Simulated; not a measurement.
# Bi2Au4, PBE: a self-consistent calculation at fixed positions

Program: an electronic-structure code (development build), plane waves with its own PAW datasets. The cell is disordered. It was generated, and needn't be a real material.

## Input

Lengths are in Å, energies in eV and positions fractional. Keys for the starting density, mixing and convergence are left out.

```yaml
crystal:
  lattice:
    - [5.508759, 0.52539, 1.652084]
    - [0.629216, 4.831996, -0.002068]
    - [0.468631, -0.034846, 5.204926]
  atoms:
    - { symbol: Bi, position: [0.891699, 0.989571, 0.655307] }
    - { symbol: Bi, position: [0.244229, 0.435629, 0.447312] }
    - { symbol: Au, position: [0.791965, 0.295463, 0.225648] }
    - { symbol: Au, position: [0.532319, 0.863053, 0.386928] }
    - { symbol: Au, position: [0.105659, 0.662572, 0.002535] }
    - { symbol: Au, position: [0.351915, 0.097946, 0.952664] }
kpoints:
  mp_grid: { grid: [4, 4, 4], shift: [0.0, 0.5, 0.5] }
magnetization:
  spin_polarized: false
scf:
  occupations: { method: fermi_dirac }
  lower_state_search: "off"
hamiltonian:
  pseudopotentials: { kind: paw }
  xc: pbe
basis:
  ecutwfc: 420
```

## Result

- Free energy: -77389.1669 eV per cell, -12898.1945 eV per atom (its zero depends on the PAW datasets)
- Energy extrapolated to zero smearing: -77389.1263 eV per cell
- Valence electrons: 106
- k-points at the start of the run: 32
- Spin: not polarised

Electrons near each atom are the smooth valence density's integral over a sphere (radii in Å: Bi 1.40, Au 1.40). The spheres may overlap, only waves up to 11 Å⁻¹ are summed, and the values aren't ionic charges.

| Atom | Electrons |
|---|---|
| Bi 1 | 12.86 |
| Bi 2 | 12.93 |
| Au 3 | 17.88 |
| Au 4 | 17.86 |
| Au 5 | 17.92 |
| Au 6 | 17.87 |

Long-wave Fourier components of the smooth valence density, as its integral over the cell times exp(-iG·r), in electrons:

| h k l | d, Å | Re | Im |
|---|---|---|---|
| 1 0 0 | 5.225 | 1.05 | -8.36 |
| 0 0 1 | 4.839 | 4.01 | -15.5 |
| 0 1 0 | 4.745 | 11.1 | -2.50 |
| 1 0 1 | 4.496 | 20.6 | -4.77 |
| 1 1 0 | 3.994 | -7.96 | 9.51 |
| 0 1 -1 | 3.536 | 4.41 | -14.1 |
| 1 1 1 | 3.478 | -14.0 | 1.81 |
| 0 1 1 | 3.257 | -5.81 | 8.46 |
| 1 -1 0 | 3.171 | -20.2 | 6.46 |
| 1 -1 1 | 3.084 | -6.77 | -13.1 |
| 1 0 -1 | 3.026 | -0.77 | -18.9 |
| 1 1 -1 | 2.794 | 9.99 | 4.13 |
| 2 0 1 | 2.779 | -9.99 | 5.51 |
| 2 1 1 | 2.632 | 0.97 | -6.07 |

This state isn't known to be the ground state.
